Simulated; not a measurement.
# Ni4Ti4CsIO3, r2SCAN: a self-consistent calculation at fixed positions

Program: an electronic-structure code (development build), plane waves with its own PAW datasets. The cell is a stack of two films. It was generated, and needn't be a real material.

## Input

Lengths are in Å, energies in eV and positions fractional. Keys for the starting density, mixing and convergence are left out.

```yaml
crystal:
  lattice:
    - [4.861823, 0.032819, -0.05177]
    - [-0.150775, 4.646115, 0.028889]
    - [-0.105912, 0.057476, 10.084229]
  atoms:
    - { symbol: Ni, position: [0.059566, 0.042973, 0.052896] }
    - { symbol: Ni, position: [0.411098, 0.905644, 0.315614] }
    - { symbol: Ni, position: [0.725611, 0.630383, 0.154692] }
    - { symbol: Ni, position: [0.031832, 0.570985, 0.421307] }
    - { symbol: Ti, position: [0.22044, 0.503066, 0.155874] }
    - { symbol: Ti, position: [0.516783, 0.445784, 0.404309] }
    - { symbol: Ti, position: [0.614322, 0.182235, 0.091331] }
    - { symbol: Ti, position: [0.901255, 0.110441, 0.318829] }
    - { symbol: Cs, position: [0.426965, 0.051043, 0.660224] }
    - { symbol: I, position: [0.895251, 0.522221, 0.874451] }
    - { symbol: O, position: [0.897827, 0.108128, 0.890668] }
    - { symbol: O, position: [0.927823, 0.557179, 0.665686] }
    - { symbol: O, position: [0.5113, 0.557954, 0.870798] }
kpoints:
  mp_grid: { grid: [4, 4, 2], shift: [0.5, 0.0, 0.5] }
magnetization:
  spin_polarized: false
scf:
  occupations: { method: fermi_dirac }
  lower_state_search: "off"
hamiltonian:
  pseudopotentials: { kind: paw }
  xc: r2scan
basis:
  ecutwfc: 500
```

## Result

- Free energy: -48310.7935 eV per cell, -3716.2149 eV per atom (its zero depends on the PAW datasets)
- Energy extrapolated to zero smearing: -48310.6032 eV per cell
- Valence electrons: 164
- k-points at the start of the run: 16
- Spin: not polarised

Electrons near each atom are the smooth valence density's integral over a sphere (radii in Å: Ni 1.38, Ti 1.40, Cs 1.40, I 1.40, O 0.95). The spheres may overlap, only waves up to 11 Å⁻¹ are summed, and the values aren't ionic charges.

| Atom | Electrons |
|---|---|
| Ni 1 | 18.11 |
| Ni 2 | 17.78 |
| Ni 3 | 17.89 |
| Ni 4 | 17.59 |
| Ti 5 | 10.94 |
| Ti 6 | 10.90 |
| Ti 7 | 11.09 |
| Ti 8 | 10.88 |
| Cs 9 | 6.70 |
| I 10 | 15.43 |
| O 11 | 5.74 |
| O 12 | 5.50 |
| O 13 | 5.66 |

Long-wave Fourier components of the smooth valence density, as its integral over the cell times exp(-iG·r), in electrons:

| h k l | d, Å | Re | Im |
|---|---|---|---|
| 0 0 1 | 10.082 | 18.3 | -45.7 |
| 0 0 2 | 5.041 | -2.71 | 13.0 |
| 1 0 0 | 4.859 | 16.7 | 13.4 |
| 0 1 0 | 4.647 | -17.6 | 6.06 |
| 1 0 -1 | 4.414 | 15.3 | 5.53 |
| 1 0 1 | 4.342 | 5.62 | 23.6 |
| 0 1 1 | 4.239 | 15.3 | -16.1 |
| 0 1 -1 | 4.202 | 1.53 | -1.62 |
| 1 0 -2 | 3.536 | 16.2 | -8.35 |
| 1 0 2 | 3.463 | 19.7 | 1.84 |
| 0 1 2 | 3.437 | -5.09 | -21.1 |
| 1 -1 0 | 3.402 | -9.73 | -11.7 |
| 0 1 -2 | 3.397 | 2.55 | -0.06 |
| 0 0 3 | 3.361 | 1.60 | -24.6 |

This state isn't known to be the ground state.
